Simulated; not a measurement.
# W2PdBiO8, PBE: a self-consistent calculation at fixed positions

Program: an electronic-structure code (development build), plane waves with its own PAW datasets. The cell is a known structure type with other elements put in, at an estimated volume, with no exact symmetry. It was generated, and needn't be a real material.

## Input

Lengths are in Å, energies in eV and positions fractional. Keys for the starting density, mixing and convergence are left out.

```yaml
crystal:
  lattice:
    - [6.103568, 0.0, 0.0]
    - [-2.302964, 5.766571, 0.0]
    - [-0.255869, -2.212279, 4.659368]
  atoms:
    - { symbol: W, position: [0.0378, 0.6125, 0.3775] }
    - { symbol: W, position: [0.3828, 0.5789, 0.8749] }
    - { symbol: Pd, position: [0.7507, 0.1037, 0.7059] }
    - { symbol: Bi, position: [0.2038, 0.0928, 0.1258] }
    - { symbol: O, position: [0.9192, 0.8457, 0.5909] }
    - { symbol: O, position: [0.792, 0.3602, 0.0704] }
    - { symbol: O, position: [0.3832, 0.7773, 0.6526] }
    - { symbol: O, position: [0.2654, 0.4094, 0.0999] }
    - { symbol: O, position: [0.0349, 0.3938, 0.5848] }
    - { symbol: O, position: [0.2332, 0.82, 0.1969] }
    - { symbol: O, position: [0.4926, 0.3578, 0.6294] }
    - { symbol: O, position: [0.6829, 0.844, 0.087] }
kpoints:
  mp_grid: { grid: [3, 4, 4], shift: [0.5, 0.5, 0.0] }
magnetization:
  spin_polarized: false
scf:
  occupations: { method: cold, width: 0.0411 }
  lower_state_search: "off"
hamiltonian:
  pseudopotentials: { kind: paw }
  xc: pbe
basis:
  ecutwfc: 420
```

## Result

- Free energy: -44673.6708 eV per cell, -3722.8059 eV per atom (its zero depends on the PAW datasets)
- Energy extrapolated to zero smearing: -44673.6709 eV per cell
- Valence electrons: 109
- k-points at the start of the run: 24
- Spin: not polarised

Electrons near each atom are the smooth valence density's integral over a sphere (radii in Å: W 1.40, Pd 1.40, Bi 1.40, O 0.95). The spheres may overlap, only waves up to 11 Å⁻¹ are summed, and the values aren't ionic charges.

| Atom | Electrons |
|---|---|
| W 1 | 13.11 |
| W 2 | 13.33 |
| Pd 3 | 17.30 |
| Bi 4 | 13.02 |
| O 5 | 5.66 |
| O 6 | 5.76 |
| O 7 | 5.69 |
| O 8 | 5.93 |
| O 9 | 5.66 |
| O 10 | 5.87 |
| O 11 | 5.65 |
| O 12 | 5.61 |

Long-wave Fourier components of the smooth valence density, as its integral over the cell times exp(-iG·r), in electrons:

| h k l | d, Å | Re | Im |
|---|---|---|---|
| 1 0 0 | 5.527 | 5.76 | -8.71 |
| 0 1 0 | 5.209 | -2.25 | 1.12 |
| 1 -1 0 | 4.982 | -8.90 | 14.9 |
| 0 0 1 | 4.659 | 3.09 | 7.22 |
| 0 1 -1 | 4.585 | -5.12 | -6.77 |
| 1 0 -1 | 4.029 | 5.91 | 5.05 |
| 1 -1 1 | 3.829 | -9.38 | 2.41 |
| 1 1 -1 | 3.290 | 16.4 | -32.2 |
| 1 0 1 | 3.228 | -26.5 | -20.3 |
| 1 1 0 | 3.180 | 9.78 | 11.6 |
| 1 -1 -1 | 3.094 | 30.7 | 6.66 |
| 2 -1 0 | 3.026 | -16.1 | -18.2 |
| 1 -2 1 | 2.960 | 12.5 | -23.2 |
| 0 1 1 | 2.908 | 6.70 | -1.18 |

This state isn't known to be the ground state.
